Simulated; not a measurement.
# Al4I2La4, PBE0: a self-consistent calculation at fixed positions

Program: an electronic-structure code (development build), plane waves with its own PAW datasets. The cell is strained, with displaced atoms. It was generated, and needn't be a real material.

## Input

Lengths are in Å, energies in eV and positions fractional. Keys for the starting density, mixing and convergence are left out.

```yaml
crystal:
  lattice:
    - [4.21577, 0.004082, 0.095394]
    - [-2.10435, 3.787395, -0.07993]
    - [0.384147, -0.149881, 18.801691]
  atoms:
    - { symbol: Al, position: [0.67477, 0.365781, 0.006673] }
    - { symbol: Al, position: [0.321886, 0.661506, 0.501494] }
    - { symbol: Al, position: [0.647314, 0.311205, 0.495031] }
    - { symbol: Al, position: [0.331384, 0.646203, 0.992718] }
    - { symbol: I, position: [0.335738, 0.669397, 0.245947] }
    - { symbol: I, position: [0.655941, 0.334002, 0.748898] }
    - { symbol: La, position: [0.986033, 0.976413, 0.114926] }
    - { symbol: La, position: [0.01979, 0.01668, 0.618844] }
    - { symbol: La, position: [0.037302, 0.998549, 0.385512] }
    - { symbol: La, position: [0.028389, 0.002362, 0.87863] }
kpoints:
  mp_grid: { grid: [3, 3, 1], shift: [0, 0, 0] }
magnetization:
  spin_polarized: false
scf:
  occupations: { method: fermi_dirac }
hamiltonian:
  pseudopotentials: { kind: paw }
  xc: pbe0
basis:
  ecutwfc: 420
```

## Result

The hybrid ran on the mesh above. Its free energy and density were then corrected to a 5×5×1 mesh, by adding the change that a PBE run showed between the two meshes.

- Free energy: -42207.5477 eV per cell, -4220.7548 eV per atom (its zero depends on the PAW datasets)
- Valence electrons: 90
- k-points at the start of the run: 5
- Spin: not polarised

Electrons near each atom are the smooth valence density's integral over a sphere (radii in Å: Al 1.40, I 1.40, La 1.40). The spheres may overlap, only waves up to 11 Å⁻¹ are summed, and the values aren't ionic charges.

| Atom | Electrons |
|---|---|
| Al 1 | 2.30 |
| Al 2 | 2.28 |
| Al 3 | 2.29 |
| Al 4 | 2.29 |
| I 5 | 15.13 |
| I 6 | 15.14 |
| La 7 | 8.14 |
| La 8 | 8.13 |
| La 9 | 8.15 |
| La 10 | 8.12 |

Long-wave Fourier components of the smooth valence density, as the integral over the cell of the density times exp(-iG·r), in electrons:

| h k l | d, Å | Re | Im |
|---|---|---|---|
| 0 0 1 | 18.786 | 0.17 | 0.49 |
| 0 0 2 | 9.393 | -17.6 | -0.90 |
| 0 0 3 | 6.262 | -1.23 | -1.16 |
| 0 0 4 | 4.697 | 6.07 | 1.57 |
| 0 1 0 | 3.789 | 7.54 | 0.32 |
| 0 0 5 | 3.757 | 1.40 | -1.68 |
| 0 1 -1 | 3.726 | -22.2 | 1.32 |
| 0 1 1 | 3.702 | 20.7 | 1.46 |
| 1 0 0 | 3.686 | 6.14 | -2.81 |
| 1 -1 0 | 3.678 | 7.95 | -2.99 |
| 1 -1 1 | 3.641 | 20.3 | 1.61 |
| 1 0 1 | 3.637 | -19.0 | 0.64 |
| 1 0 -1 | 3.597 | 18.8 | 1.10 |
| 1 -1 -1 | 3.579 | -19.6 | -0.62 |

This state isn't known to be the ground state.
